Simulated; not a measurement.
# CuNiS2, revPBE0: a self-consistent calculation at fixed positions

Program: an electronic-structure code (development build), plane waves with its own PAW datasets. The cell is a known structure type with other elements put in, then strained and with its atoms displaced. It was generated, and needn't be a real material.

## Input

Lengths are in Å, energies in eV and positions fractional. Keys for the starting density, mixing and convergence are left out.

```yaml
crystal:
  lattice:
    - [3.695911, 1.0e-06, -0.0007]
    - [-1.847955, 3.201231, -0.00052]
    - [-0.000888, -0.001274, 4.689304]
  atoms:
    - { symbol: Cu, position: [0.993694, 0.066241, 0.019308] }
    - { symbol: Ni, position: [0.946864, 0.008855, 0.534218] }
    - { symbol: S, position: [0.274117, 0.588949, 0.329564] }
    - { symbol: S, position: [0.64026, 0.301482, 0.679624] }
kpoints:
  mp_grid: { grid: [4, 4, 2], shift: [0, 0, 0] }
magnetization:
  spin_polarized: false
scf:
  occupations: { method: fermi_dirac }
hamiltonian:
  pseudopotentials: { kind: paw }
  xc: revpbe0
basis:
  ecutwfc: 420
```

## Result

The hybrid ran on the mesh above. Its free energy and density were then corrected to a 6×6×4 mesh, by adding the change that a revPBE run showed between the two meshes.

- Free energy: -14275.7632 eV per cell, -3568.9408 eV per atom (its zero depends on the PAW datasets)
- Valence electrons: 49
- k-points at the start of the run: 20
- Spin: not polarised

Electrons near each atom are the smooth valence density's integral over a sphere (radii in Å: Cu 1.40, Ni 1.38, S 1.32). The spheres may overlap, only waves up to 11 Å⁻¹ are summed, and the values aren't ionic charges.

| Atom | Electrons |
|---|---|
| Cu 1 | 18.71 |
| Ni 2 | 18.58 |
| S 3 | 5.57 |
| S 4 | 5.60 |

Long-wave Fourier components of the smooth valence density, as its integral over the cell times exp(-iG·r), in electrons:

| h k l | d, Å | Re | Im |
|---|---|---|---|
| 0 0 1 | 4.689 | -2.57 | 1.44 |
| 0 1 0 | 3.201 | 24.4 | -8.09 |
| 1 0 0 | 3.201 | 26.0 | 4.56 |
| 1 -1 0 | 3.201 | 23.8 | 12.2 |
| 0 1 -1 | 2.645 | -1.08 | -6.72 |
| 1 0 -1 | 2.644 | 6.53 | -3.27 |
| 1 -1 -1 | 2.644 | -1.30 | 0.35 |
| 1 -1 1 | 2.644 | 4.41 | 1.85 |
| 0 1 1 | 2.643 | 3.24 | -2.39 |
| 1 0 1 | 2.643 | -1.42 | -3.25 |
| 0 0 2 | 2.345 | 21.5 | -7.91 |
| 0 1 -2 | 1.892 | 21.2 | 2.13 |
| 1 0 -2 | 1.892 | 17.1 | 9.81 |
| 1 -1 -2 | 1.891 | 16.3 | 14.4 |

This state isn't known to be the ground state.
